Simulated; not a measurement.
# Pb2Pd2O4, a composed functional: a self-consistent calculation at fixed positions

Program: an electronic-structure code (development build), plane waves with its own PAW datasets. The cell is strained, with displaced atoms. It was generated, and needn't be a real material. It carries a charge of -1 e.

## Input

Lengths are in Å, energies in eV and positions fractional. Keys for the starting density, mixing and convergence are left out.

```yaml
crystal:
  lattice:
    - [-0.003547, -0.017736, 4.70573]
    - [4.776119, -2.764001, 2.35966]
    - [4.785863, 2.774733, -2.366861]
  atoms:
    - { symbol: Pb, position: [0.030483, 0.768152, 0.260512] }
    - { symbol: Pb, position: [0.038048, 0.225542, 0.781592] }
    - { symbol: Pd, position: [0.470831, 0.992499, 0.502401] }
    - { symbol: Pd, position: [0.531519, 0.503571, 0.001469] }
    - { symbol: O, position: [0.997259, 0.367212, 0.356331] }
    - { symbol: O, position: [0.48467, 0.137688, 0.139205] }
    - { symbol: O, position: [0.906826, 0.696829, 0.603033] }
    - { symbol: O, position: [0.465097, 0.848952, 0.874123] }
kpoints:
  mp_grid: { grid: [5, 4, 4], shift: [0.0, 0.5, 0.0] }
magnetization:
  spin_polarized: false
scf:
  occupations: { method: fermi_dirac }
  lower_state_search: "off"
hamiltonian:
  pseudopotentials: { kind: paw }
  xc: { exchange: r2scan, correlation: pbe }
total_charge: -1
basis:
  ecutwfc: 500
```

## Result

- Free energy: -40066.4406 eV per cell, -5008.3051 eV per atom (its zero depends on the PAW datasets)
- Energy extrapolated to zero smearing: -40066.3950 eV per cell
- Valence electrons: 89
- k-points at the start of the run: 40
- Spin: not polarised

Electrons near each atom are the smooth valence density's integral over a sphere (radii in Å: Pb 1.40, Pd 1.40, O 0.95). The spheres may overlap, only waves up to 11 Å⁻¹ are summed, and the values aren't ionic charges.

| Atom | Electrons |
|---|---|
| Pb 1 | 12.00 |
| Pb 2 | 12.25 |
| Pd 3 | 17.77 |
| Pd 4 | 17.64 |
| O 5 | 5.72 |
| O 6 | 5.74 |
| O 7 | 5.76 |
| O 8 | 5.83 |

Long-wave Fourier components of the smooth valence density, as the integral over the cell of the density times exp(-iG·r), in electrons:

| h k l | d, Å | Re | Im |
|---|---|---|---|
| 0 0 1 | 4.786 | 0.96 | -1.37 |
| 0 1 1 | 4.781 | -13.4 | -2.20 |
| 0 1 0 | 4.777 | 3.95 | 2.44 |
| 1 0 -1 | 4.225 | -11.4 | 2.96 |
| 1 1 0 | 4.220 | -11.1 | -8.75 |
| 1 1 -1 | 3.595 | 8.71 | -1.08 |
| 1 0 0 | 3.568 | -9.26 | -2.21 |
| 1 0 -2 | 2.877 | -38.3 | -1.14 |
| 1 2 0 | 2.870 | -34.6 | 2.84 |
| 1 1 1 | 2.860 | 37.6 | -4.21 |
| 1 -1 -1 | 2.859 | 33.1 | -2.92 |
| 0 1 2 | 2.763 | 0.02 | 1.31 |
| 0 1 -1 | 2.760 | -18.9 | -4.47 |
| 0 2 1 | 2.758 | 3.12 | -4.20 |

This state isn't known to be the ground state.
